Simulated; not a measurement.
# Pb3Th, a composed functional: a self-consistent calculation at fixed positions

Program: an electronic-structure code (development build), plane waves with its own PAW datasets. The cell is a known structure type with other elements put in, at an estimated volume. It was generated, and needn't be a real material.

## Input

Lengths are in Å, energies in eV and positions fractional. Keys for the starting density, mixing and convergence are left out.

```yaml
crystal:
  lattice:
    - [4.971739, 0.0, 0.0]
    - [0.0, 4.971739, 0.0]
    - [0.0, 0.0, 4.971739]
  atoms:
    - { symbol: Pb, position: [0.0, 0.5, 0.5] }
    - { symbol: Pb, position: [0.5, 0.0, 0.5] }
    - { symbol: Pb, position: [0.5, 0.5, 0.0] }
    - { symbol: Th, position: [0.0, 0.0, 0.0] }
kpoints:
  mp_grid: { grid: [2, 2, 2], shift: [0, 0, 0] }
magnetization:
  spin_polarized: false
scf:
  occupations: { method: fermi_dirac, width: 0.1184 }
hamiltonian:
  pseudopotentials: { kind: paw }
  xc: { preset: r2scan0, exx: 0.369 }
basis:
  ecutwfc: 500
```

## Result

The hybrid ran on the mesh above. Its free energy and density were then corrected to a 4×4×4 mesh, by adding the change that an r2SCAN run showed between the two meshes.

- Free energy: -48992.0123 eV per cell, -12248.0031 eV per atom (its zero depends on the PAW datasets)
- Valence electrons: 54
- k-points at the start of the run: 4
- Spin: not polarised

Electrons near each atom are the smooth valence density's integral over a sphere (radii in Å: Pb 1.40, Th 1.40). The spheres may overlap, only waves up to 11 Å⁻¹ are summed, and the values aren't ionic charges.

| Atom | Electrons |
|---|---|
| Pb 1 | 12.06 |
| Pb 2 | 12.06 |
| Pb 3 | 12.06 |
| Th 4 | 8.28 |

Long-wave Fourier components of the smooth valence density, as its integral over the cell times exp(-iG·r), in electrons:

| h k l | d, Å | Re | Im |
|---|---|---|---|
| 0 0 1 | 4.972 | -3.37 | 0.00 |
| 0 1 0 | 4.972 | -3.37 | 0.00 |
| 1 0 0 | 4.972 | -3.37 | 0.00 |
| 0 1 1 | 3.516 | -3.99 | 0.00 |
| 0 1 -1 | 3.516 | -3.99 | 0.00 |
| 1 0 1 | 3.516 | -3.99 | 0.00 |
| 1 0 -1 | 3.516 | -3.99 | 0.00 |
| 1 1 0 | 3.516 | -3.99 | 0.00 |
| 1 -1 0 | 3.516 | -3.99 | 0.00 |
| 1 1 1 | 2.870 | 24.7 | 0.00 |
| 1 1 -1 | 2.870 | 24.7 | 0.00 |
| 1 -1 1 | 2.870 | 24.7 | 0.00 |
| 1 -1 -1 | 2.870 | 24.7 | 0.00 |
| 0 0 2 | 2.486 | 20.2 | 0.00 |

This state isn't known to be the ground state.
